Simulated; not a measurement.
# BiAgCs2Br6, r2SCAN: a self-consistent calculation at fixed positions

Program: an electronic-structure code (development build), plane waves with its own PAW datasets. The cell is a slab in vacuum. It was generated, and needn't be a real material.

## Input

Lengths are in Å, energies in eV and positions fractional. Keys for the starting density, mixing and convergence are left out.

```yaml
crystal:
  lattice:
    - [7.699063, 0.0, 0.0]
    - [-0.047543, 10.884485, 0.0]
    - [0.0, 0.0, 19.31903922]
  atoms:
    - { symbol: Bi, position: [0.156493, 0.097425, 0.46106586] }
    - { symbol: Ag, position: [0.129642, 0.639238, 0.451058] }
    - { symbol: Cs, position: [0.617996, 0.380428, 0.44596954] }
    - { symbol: Cs, position: [0.619073, 0.867585, 0.43998047] }
    - { symbol: Br, position: [0.382378, 0.118888, 0.54499936] }
    - { symbol: Br, position: [0.126411, 0.881305, 0.45534159] }
    - { symbol: Br, position: [0.381157, 0.638204, 0.56001953] }
    - { symbol: Br, position: [0.157242, 0.38134, 0.45410144] }
    - { symbol: Br, position: [0.889673, 0.598129, 0.54998233] }
    - { symbol: Br, position: [0.876331, 0.144271, 0.54952889] }
kpoints:
  mp_grid: { grid: [3, 2, 1], shift: [0.5, 0.0, 0.0] }
magnetization:
  spin_polarized: false
scf:
  occupations: { method: fermi_dirac }
  lower_state_search: "off"
hamiltonian:
  pseudopotentials: { kind: paw }
  xc: r2scan
efield:
  axis: 3
  dipole_correction: true
basis:
  ecutwfc: 500
```

## Result

- Free energy: -48151.0834 eV per cell, -4815.1083 eV per atom (its zero depends on the PAW datasets)
- Energy extrapolated to zero smearing: -48151.0533 eV per cell
- Valence electrons: 94
- k-points at the start of the run: 4
- Spin: not polarised

Electrons near each atom are the smooth valence density's integral over a sphere (radii in Å: Bi 1.40, Ag 1.40, Cs 1.40, Br 1.40). The spheres may overlap, only waves up to 11 Å⁻¹ are summed, and the values aren't ionic charges.

| Atom | Electrons |
|---|---|
| Bi 1 | 12.93 |
| Ag 2 | 17.91 |
| Cs 3 | 6.67 |
| Cs 4 | 6.66 |
| Br 5 | 6.18 |
| Br 6 | 6.29 |
| Br 7 | 6.01 |
| Br 8 | 6.07 |
| Br 9 | 6.03 |
| Br 10 | 6.01 |

Long-wave Fourier components of the smooth valence density, as its integral over the cell times exp(-iG·r), in electrons:

| h k l | d, Å | Re | Im |
|---|---|---|---|
| 0 0 1 | 19.319 | -87.7 | -10.1 |
| 0 1 0 | 10.884 | -2.04 | 5.80 |
| 0 0 2 | 9.659 | 70.7 | 18.4 |
| 0 1 1 | 9.483 | 3.85 | -5.02 |
| 0 1 -1 | 9.483 | -0.50 | -5.30 |
| 1 0 0 | 7.699 | 16.8 | -23.8 |
| 0 1 2 | 7.225 | -4.81 | 3.01 |
| 0 1 -2 | 7.225 | 3.42 | 3.88 |
| 1 0 1 | 7.152 | -22.0 | 18.6 |
| 1 0 -1 | 7.152 | -10.5 | 26.8 |
| 0 0 3 | 6.440 | -47.3 | -23.7 |
| 1 -1 0 | 6.298 | -6.58 | -5.10 |
| 1 1 0 | 6.273 | 1.75 | 3.23 |
| 1 0 2 | 6.021 | 25.3 | -11.9 |

This state isn't known to be the ground state.
